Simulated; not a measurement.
# N2Er6In2, PBE +U: a self-consistent calculation at fixed positions

Program: an electronic-structure code (development build), plane waves with its own PAW datasets. The cell matches entry 1533901 of the Crystallography Open Database, at 1.005 times its volume per atom.

## Input

Lengths are in Å, energies in eV and positions fractional. Keys for the starting density, mixing and convergence are left out.

```yaml
crystal:
  lattice:
    - [4.7439129, 0.0, 4.7439129]
    - [0.0, 4.7439129, 0.0]
    - [4.7439129, 0.0, -4.7439129]
  atoms:
    - { symbol: "N", position: [0.0, 0.5, 0.5], spin: 0.0 }
    - { symbol: "N", position: [0.5, 0.5, 0.0], spin: 0.0 }
    - { symbol: Er, position: [0.25, 0.5, 0.25], spin: 3.0 }
    - { symbol: Er, position: [0.75, 0.5, 0.75], spin: -3.0 }
    - { symbol: Er, position: [0.25, 0.5, 0.75], spin: 3.0 }
    - { symbol: Er, position: [0.75, 0.5, 0.25], spin: -3.0 }
    - { symbol: Er, position: [0.0, 0.0, 0.5], spin: 3.0 }
    - { symbol: Er, position: [0.5, 0.0, 0.0], spin: -3.0 }
    - { symbol: In, position: [0.0, 0.0, 0.0], spin: 0.0 }
    - { symbol: In, position: [0.5, 0.0, 0.5], spin: 0.0 }
kpoints:
  mp_grid: { grid: [3, 4, 3], shift: [0.5, 0.0, 0.5] }
magnetization:
  spin_polarized: true
scf:
  occupations: { method: fermi_dirac }
hamiltonian:
  pseudopotentials: { kind: paw }
  xc: pbe
  hubbard:
    projectors: all-electron-ortho-atomic
    sites: [{ species: Er, l: f, u: 4.44, j: 0.47 }]
basis:
  ecutwfc: 420
```

## Result

- Free energy: -84496.5717 eV per cell, -8449.6572 eV per atom (its zero depends on the PAW datasets)
- Energy extrapolated to zero smearing: -84496.4515 eV per cell
- Valence electrons: 168
- k-points at the start of the run: 19 (the crystal's symmetry wasn't imposed)
- Spin: collinear
- Total spin moment of the cell: about 0.0 μB

Electrons near each atom are the smooth valence density's integral over a sphere (radii in Å: N 1.02, Er 1.40, In 1.40). The spheres may overlap, only waves up to 11 Å⁻¹ are summed, and the values aren't ionic charges. The spin moments are the program's own, from other spheres that don't overlap.

| Atom | Electrons | Spin moment, μB |
|---|---|---|
| N 1 | 4.89 | -0.01 |
| N 2 | 4.89 | 0.01 |
| Er 3 | 19.96 | 2.94 |
| Er 4 | 19.96 | -2.94 |
| Er 5 | 19.96 | 2.94 |
| Er 6 | 19.96 | -2.94 |
| Er 7 | 19.95 | 2.93 |
| Er 8 | 19.95 | -2.93 |
| In 9 | 11.58 | 0.00 |
| In 10 | 11.58 | 0.00 |

Long-wave Fourier components of the smooth valence density, as its integral over the cell times exp(-iG·r), in electrons:

| h k l | d, Å | Re | Im |
|---|---|---|---|
| 0 1 0 | 4.744 | -24.2 | 0.00 |
| 1 0 1 | 4.744 | -24.2 | 0.00 |
| 1 0 -1 | 4.744 | -24.2 | 0.00 |
| 0 0 2 | 3.354 | -6.56 | 0.00 |
| 1 1 1 | 3.354 | -6.55 | 0.00 |
| 1 1 -1 | 3.354 | -6.55 | 0.00 |
| 1 -1 1 | 3.354 | -6.55 | 0.00 |
| 1 -1 -1 | 3.354 | -6.55 | 0.00 |
| 2 0 0 | 3.354 | -6.56 | 0.00 |
| 0 1 2 | 2.739 | 88.2 | 0.00 |
| 0 1 -2 | 2.739 | 88.2 | 0.00 |
| 2 1 0 | 2.739 | 88.2 | 0.00 |
| 2 -1 0 | 2.739 | 88.2 | 0.00 |
| 0 2 0 | 2.372 | 89.3 | 0.00 |

This state isn't known to be the ground state. An open f shell has many self-consistent states, and a run often ends in a higher one.
